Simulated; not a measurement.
# C2Rb4O8, r2SCAN: a self-consistent calculation at fixed positions

Program: an electronic-structure code (development build), plane waves with its own PAW datasets. The cell is a known structure type with other elements put in, at an estimated volume. It was generated, and needn't be a real material.

## Input

Lengths are in Å, energies in eV and positions fractional. Keys for the starting density, mixing and convergence are left out.

```yaml
crystal:
  lattice:
    - [0.0, 6.210817, 0.0]
    - [6.367255, -3.105409, 0.0]
    - [3.370458, 0.0, -7.022107]
  atoms:
    - { symbol: C, position: [0.174, 0.348, 0.773] }
    - { symbol: C, position: [0.826, 0.652, 0.227] }
    - { symbol: Rb, position: [0.515, 0.03, 0.763] }
    - { symbol: Rb, position: [0.485, 0.97, 0.237] }
    - { symbol: O, position: [0.336, 0.672, 0.623] }
    - { symbol: O, position: [0.664, 0.328, 0.377] }
    - { symbol: O, position: [0.084, 0.168, 0.649] }
    - { symbol: O, position: [0.916, 0.832, 0.351] }
    - { symbol: Rb, position: [0.848, 0.696, 0.731] }
    - { symbol: Rb, position: [0.152, 0.304, 0.269] }
    - { symbol: O, position: [0.38, 0.282, 0.926] }
    - { symbol: O, position: [0.098, 0.718, 0.074] }
    - { symbol: O, position: [0.62, 0.718, 0.074] }
    - { symbol: O, position: [0.902, 0.282, 0.926] }
kpoints:
  mp_grid: { grid: [4, 3, 3], shift: [0.0, 0.5, 0.0] }
magnetization:
  spin_polarized: false
scf:
  occupations: { method: fermi_dirac, width: 0.0868 }
  lower_state_search: "off"
hamiltonian:
  pseudopotentials: { kind: paw }
  xc: r2scan
basis:
  ecutwfc: 500
```

## Result

- Free energy: -18142.1473 eV per cell, -1295.8677 eV per atom (its zero depends on the PAW datasets)
- Energy extrapolated to zero smearing: -18141.8345 eV per cell
- Valence electrons: 92
- k-points at the start of the run: 19
- Spin: not polarised

Electrons near each atom are the smooth valence density's integral over a sphere (radii in Å: C 1.06, Rb 1.40, O 0.95). The spheres may overlap, only waves up to 11 Å⁻¹ are summed, and the values aren't ionic charges.

| Atom | Electrons |
|---|---|
| C 1 | 3.07 |
| C 2 | 3.07 |
| Rb 3 | 7.47 |
| Rb 4 | 7.47 |
| O 5 | 5.33 |
| O 6 | 5.33 |
| O 7 | 5.38 |
| O 8 | 5.38 |
| Rb 9 | 7.47 |
| Rb 10 | 7.47 |
| O 11 | 5.34 |
| O 12 | 5.34 |
| O 13 | 5.34 |
| O 14 | 5.34 |

Long-wave Fourier components of the smooth valence density, as its integral over the cell times exp(-iG·r), in electrons:

| h k l | d, Å | Re | Im |
|---|---|---|---|
| 0 0 1 | 7.022 | 5.97 | 0.00 |
| 0 1 1 | 5.856 | 3.21 | 0.00 |
| 0 1 0 | 5.740 | 1.07 | 0.00 |
| 1 0 0 | 5.463 | 2.10 | 0.00 |
| 1 -1 0 | 5.463 | 2.10 | 0.00 |
| 1 0 1 | 4.819 | 2.77 | 0.00 |
| 1 -1 -1 | 4.819 | 2.77 | 0.00 |
| 1 0 -1 | 3.937 | -7.03 | 0.00 |
| 1 -1 1 | 3.937 | -7.03 | 0.00 |
| 0 1 2 | 3.820 | 11.8 | 0.00 |
| 0 1 -1 | 3.724 | -7.59 | 0.00 |
| 0 0 2 | 3.511 | -15.1 | 0.00 |
| 1 1 1 | 3.486 | -5.85 | 0.00 |
| 1 -2 -1 | 3.486 | -5.85 | 0.00 |

This state isn't known to be the ground state.
